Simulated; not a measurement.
# F6KTl2MoI, PBE: a self-consistent calculation at fixed positions

Program: an electronic-structure code (development build), plane waves with its own PAW datasets. The cell is a crystal's, with a point defect. It was generated, and needn't be a real material.

## Input

Lengths are in Å, energies in eV and positions fractional. Keys for the starting density, mixing and convergence are left out.

```yaml
crystal:
  lattice:
    - [0.17057, 4.942627, 5.063952]
    - [4.872552, 0.215252, 5.01927]
    - [4.888817, 4.914209, 0.198987]
  atoms:
    - { symbol: F, position: [0.780681, 0.270222, 0.227515] }
    - { symbol: F, position: [0.227472, 0.774442, 0.223585] }
    - { symbol: F, position: [0.240465, 0.730329, 0.779355] }
    - { symbol: F, position: [0.793113, 0.168293, 0.811715] }
    - { symbol: F, position: [0.207908, 0.194059, 0.790535] }
    - { symbol: F, position: [0.750892, 0.764894, 0.236347] }
    - { symbol: K, position: [0.495322, 0.49942, 0.47213] }
    - { symbol: Tl, position: [0.27166, 0.240553, 0.240888] }
    - { symbol: Tl, position: [0.700274, 0.777894, 0.780398] }
    - { symbol: Mo, position: [0.015064, 0.990041, 0.997448] }
    - { symbol: I, position: [0.082523, 0.46131, 0.935602] }
kpoints:
  mp_grid: { grid: [3, 4, 3], shift: [0.5, 0.5, 0.5] }
magnetization:
  spin_polarized: false
scf:
  occupations: { method: fermi_dirac }
  lower_state_search: "off"
hamiltonian:
  pseudopotentials: { kind: paw }
  xc: pbe
basis:
  ecutwfc: 420
```

## Result

- Free energy: -41741.6234 eV per cell, -3794.6930 eV per atom (its zero depends on the PAW datasets)
- Energy extrapolated to zero smearing: -41741.4208 eV per cell
- Valence electrons: 108
- k-points at the start of the run: 18
- Spin: not polarised

Electrons near each atom are the smooth valence density's integral over a sphere (radii in Å: F 0.96, K 1.40, Tl 1.40, Mo 1.40, I 1.40). The spheres may overlap, only waves up to 11 Å⁻¹ are summed, and the values aren't ionic charges.

| Atom | Electrons |
|---|---|
| F 1 | 6.65 |
| F 2 | 6.66 |
| F 3 | 6.67 |
| F 4 | 6.67 |
| F 5 | 6.75 |
| F 6 | 6.62 |
| K 7 | 7.95 |
| Tl 8 | 11.38 |
| Tl 9 | 11.21 |
| Mo 10 | 12.40 |
| I 11 | 15.45 |

Long-wave Fourier components of the smooth valence density, as its integral over the cell times exp(-iG·r), in electrons:

| h k l | d, Å | Re | Im |
|---|---|---|---|
| 1 1 1 | 5.827 | -7.24 | -2.89 |
| 1 0 0 | 5.558 | 17.7 | -8.71 |
| 0 0 1 | 5.522 | 27.5 | 3.47 |
| 0 1 0 | 5.492 | -1.94 | -1.65 |
| 1 1 0 | 4.936 | -1.78 | 0.57 |
| 1 0 1 | 4.814 | 25.7 | 0.09 |
| 0 1 1 | 4.791 | 0.30 | -1.95 |
| 2 1 1 | 3.534 | 9.02 | 1.07 |
| 1 2 1 | 3.491 | 30.4 | 4.24 |
| 1 1 2 | 3.462 | 9.14 | -1.79 |
| 1 0 -1 | 3.387 | 24.7 | -9.57 |
| 0 1 -1 | 3.365 | 9.96 | -3.38 |
| 1 -1 0 | 3.333 | 10.4 | 11.6 |
| 2 2 1 | 3.040 | 3.12 | -5.14 |

This state isn't known to be the ground state.
